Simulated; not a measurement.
# Cr2O2Br2, PBE +U: a self-consistent calculation at fixed positions

Program: an electronic-structure code (development build), plane waves with its own PAW datasets. The cell is strained, with displaced atoms. It was generated, and needn't be a real material.

## Input

Lengths are in Å, energies in eV and positions fractional. Keys for the starting density, mixing and convergence are left out.

```yaml
crystal:
  lattice:
    - [3.737384, -0.060563, 0.017486]
    - [-0.05067, 3.213103, -0.033698]
    - [0.037841, -0.087163, 8.443263]
  atoms:
    - { symbol: Cr, position: [0.232429, 0.234962, 0.105718] }
    - { symbol: Cr, position: [0.746973, 0.738523, 0.895973] }
    - { symbol: O, position: [0.241861, 0.76601, 0.967237] }
    - { symbol: O, position: [0.744549, 0.250352, 0.045748] }
    - { symbol: Br, position: [0.257444, 0.761736, 0.312552] }
    - { symbol: Br, position: [0.742149, 0.246592, 0.683414] }
kpoints:
  mp_grid: { grid: [5, 6, 2], shift: [0.5, 0.5, 0.0] }
magnetization:
  spin_polarized: true
scf:
  occupations: { method: fermi_dirac }
hamiltonian:
  pseudopotentials: { kind: paw }
  xc: pbe
  hubbard:
    projectors: all-electron-ortho-atomic
    sites: [{ species: Cr, l: d, u_eff: 5.16 }]
basis:
  ecutwfc: 420
```

## Result

- Free energy: -13453.7482 eV per cell, -2242.2914 eV per atom (its zero depends on the PAW datasets)
- Energy extrapolated to zero smearing: -13453.7481 eV per cell
- Valence electrons: 54
- k-points at the start of the run: 30
- Spin: collinear
- Total spin moment of the cell: about 6.0 μB

Electrons near each atom are the smooth valence density's integral over a sphere (radii in Å: Cr 1.40, O 0.95, Br 1.40). The spheres may overlap, only waves up to 11 Å⁻¹ are summed, and the values aren't ionic charges. The spin moments are the program's own, from other spheres that don't overlap.

| Atom | Electrons | Spin moment, μB |
|---|---|---|
| Cr 1 | 14.14 | 2.41 |
| Cr 2 | 13.82 | 2.52 |
| O 3 | 5.83 | -0.07 |
| O 4 | 5.81 | -0.08 |
| Br 5 | 6.26 | -0.05 |
| Br 6 | 6.22 | -0.06 |

Long-wave Fourier components of the smooth valence density, as its integral over the cell times exp(-iG·r), in electrons:

| h k l | d, Å | Re | Im |
|---|---|---|---|
| 0 0 1 | 8.442 | 26.9 | -0.65 |
| 0 0 2 | 4.221 | 8.40 | -0.97 |
| 1 0 0 | 3.736 | 0.67 | 0.05 |
| 1 0 1 | 3.427 | -15.4 | -0.77 |
| 1 0 -1 | 3.405 | 17.2 | 0.64 |
| 0 1 0 | 3.211 | 0.99 | -0.01 |
| 0 1 -1 | 3.022 | 8.65 | 1.20 |
| 0 1 1 | 2.981 | -7.69 | -0.79 |
| 0 0 3 | 2.814 | 4.01 | -0.49 |
| 1 0 2 | 2.810 | -9.14 | -0.98 |
| 1 0 -2 | 2.785 | 10.0 | 0.88 |
| 0 1 -2 | 2.582 | 23.2 | 1.50 |
| 0 1 2 | 2.531 | -22.2 | -0.68 |
| 1 -1 0 | 2.474 | 4.76 | -1.16 |

This state isn't known to be the ground state.
